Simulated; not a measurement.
# K2Se4Nb2, PBE with spin-orbit coupling: a self-consistent calculation at fixed positions

Program: an electronic-structure code (development build), plane waves with its own PAW datasets. The cell is strained, with displaced atoms. It was generated, and needn't be a real material.

## Input

Lengths are in Å, energies in eV and positions fractional. Keys for the starting density, mixing and convergence are left out.

```yaml
crystal:
  lattice:
    - [3.509923, 0.000768, 0.000346]
    - [-1.754297, 3.035868, 0.001339]
    - [0.001693, 0.008547, 17.187092]
  atoms:
    - { symbol: K, position: [0.983525, 0.96345, 0.997722] }
    - { symbol: K, position: [0.001439, 0.02126, 0.498112] }
    - { symbol: Se, position: [0.335124, 0.64664, 0.149941] }
    - { symbol: Se, position: [0.673013, 0.324451, 0.657482] }
    - { symbol: Se, position: [0.379928, 0.760387, 0.350286] }
    - { symbol: Se, position: [0.675959, 0.314826, 0.84183] }
    - { symbol: Nb, position: [0.983864, 0.994607, 0.249596], spin: 1, spin_axis: [0.0001, 0.0005, 1.0] }
    - { symbol: Nb, position: [0.011399, 0.980595, 0.756269], spin: 1, spin_axis: [0.0001, 0.0005, 1.0] }
kpoints:
  mp_grid: { grid: [6, 6, 1], shift: [0.0, 0.5, 0.5] }
magnetization:
  noncollinear: true
  spin_orbit: true
scf:
  occupations: { method: fermi_dirac, width: 0.0102 }
hamiltonian:
  pseudopotentials: { kind: paw_fr }
  xc: pbe
basis:
  ecutwfc: 420
```

## Result

- Free energy: -34066.3456 eV per cell, -4258.2932 eV per atom (its zero depends on the PAW datasets)
- Energy extrapolated to zero smearing: -34066.3456 eV per cell
- Valence electrons: 108
- k-points at the start of the run: 36
- Spin: spinor wavefunctions, with every site's spin moment under 0.01 μB

Electrons near each atom are the smooth valence density's integral over a sphere (radii in Å: K 1.40, Se 1.40, Nb 1.40). The spheres may overlap, only waves up to 11 Å⁻¹ are summed, and the values aren't ionic charges.

| Atom | Electrons |
|---|---|
| K 1 | 7.88 |
| K 2 | 7.88 |
| Se 3 | 15.16 |
| Se 4 | 15.18 |
| Se 5 | 15.18 |
| Se 6 | 15.37 |
| Nb 7 | 11.31 |
| Nb 8 | 11.51 |

Long-wave Fourier components of the smooth valence density, as its integral over the cell times exp(-iG·r), in electrons:

| h k l | d, Å | Re | Im |
|---|---|---|---|
| 0 0 1 | 17.187 | 0.46 | 0.92 |
| 0 0 2 | 8.594 | -29.0 | 1.25 |
| 0 0 3 | 5.729 | -1.36 | -4.05 |
| 0 0 4 | 4.297 | -8.21 | -0.75 |
| 0 0 5 | 3.437 | 1.97 | 0.64 |
| 1 0 0 | 3.039 | 0.19 | 3.28 |
| 1 -1 0 | 3.038 | -1.92 | -0.58 |
| 0 1 0 | 3.036 | 8.48 | 1.34 |
| 1 0 1 | 2.993 | -26.8 | 2.11 |
| 1 0 -1 | 2.993 | 30.4 | -3.18 |
| 1 -1 -1 | 2.992 | -28.1 | 2.01 |
| 1 -1 1 | 2.992 | 32.5 | -0.92 |
| 0 1 1 | 2.990 | 27.9 | -2.56 |
| 0 1 -1 | 2.989 | -35.4 | 3.40 |

This state isn't known to be the ground state.
